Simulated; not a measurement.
# As4Cu2Ho2, PBE: a self-consistent calculation at fixed positions

Program: an electronic-structure code (development build), plane waves with its own PAW datasets. The cell matches entry 1531901 of the Crystallography Open Database, at 0.962 times its volume per atom.

## Input

Lengths are in Å, energies in eV and positions fractional. Keys for the starting density, mixing and convergence are left out.

```yaml
crystal:
  lattice:
    - [3.82431025, 0.0, 0.0]
    - [0.0, 3.82431025, 0.0]
    - [0.0, 0.0, 9.70095426]
  atoms:
    - { symbol: As, position: [0.75, 0.25, 0.0] }
    - { symbol: As, position: [0.25, 0.75, 0.0] }
    - { symbol: As, position: [0.25, 0.25, 0.66203] }
    - { symbol: As, position: [0.75, 0.75, 0.33797] }
    - { symbol: Cu, position: [0.75, 0.25, 0.5], spin: 1.0 }
    - { symbol: Cu, position: [0.25, 0.75, 0.5], spin: -1.0 }
    - { symbol: Ho, position: [0.25, 0.25, 0.23719], spin: 4.0 }
    - { symbol: Ho, position: [0.75, 0.75, 0.76281], spin: -4.0 }
kpoints:
  mp_grid: { grid: [5, 5, 2], shift: [0.5, 0.5, 0.5] }
magnetization:
  spin_polarized: true
scf:
  occupations: { method: fermi_dirac }
hamiltonian:
  pseudopotentials: { kind: paw }
  xc: pbe
basis:
  ecutwfc: 420
```

## Result

- Free energy: -55319.4119 eV per cell, -6914.9265 eV per atom (its zero depends on the PAW datasets)
- Energy extrapolated to zero smearing: -55319.3089 eV per cell
- Valence electrons: 140
- k-points at the start of the run: 25 (the crystal's symmetry wasn't imposed)
- Spin: collinear
- Total spin moment of the cell: about 0.0 μB

Electrons near each atom are the smooth valence density's integral over a sphere (radii in Å: As 1.40, Cu 1.40, Ho 1.40). The spheres may overlap, only waves up to 11 Å⁻¹ are summed, and the values aren't ionic charges. The spin moments are the program's own, from other spheres that don't overlap.

| Atom | Electrons | Spin moment, μB |
|---|---|---|
| As 1 | 14.14 | 0.00 |
| As 2 | 14.14 | 0.00 |
| As 3 | 14.36 | 0.00 |
| As 4 | 14.36 | 0.00 |
| Cu 5 | 18.82 | 0.00 |
| Cu 6 | 18.82 | 0.00 |
| Ho 7 | 18.99 | 3.71 |
| Ho 8 | 18.99 | -3.71 |

Long-wave Fourier components of the smooth valence density, as its integral over the cell times exp(-iG·r), in electrons:

| h k l | d, Å | Re | Im |
|---|---|---|---|
| 0 0 1 | 9.701 | -20.1 | 0.00 |
| 0 0 2 | 4.851 | 13.8 | 0.00 |
| 0 1 1 | 3.558 | -10.9 | 0.00 |
| 0 1 -1 | 3.558 | 10.9 | 0.00 |
| 1 0 1 | 3.558 | -10.9 | 0.00 |
| 1 0 -1 | 3.558 | 10.9 | 0.00 |
| 0 0 3 | 3.234 | 5.13 | 0.00 |
| 0 1 2 | 3.003 | -22.3 | 0.00 |
| 0 1 -2 | 3.003 | 22.3 | 0.00 |
| 1 0 2 | 3.003 | -22.3 | 0.00 |
| 1 0 -2 | 3.003 | 22.3 | 0.00 |
| 1 1 0 | 2.704 | 2.79 | 0.00 |
| 1 -1 0 | 2.704 | -2.78 | 0.00 |
| 1 1 1 | 2.605 | -1.34 | 0.00 |

This state isn't known to be the ground state. An open f shell has many self-consistent states, and a run often ends in a higher one.
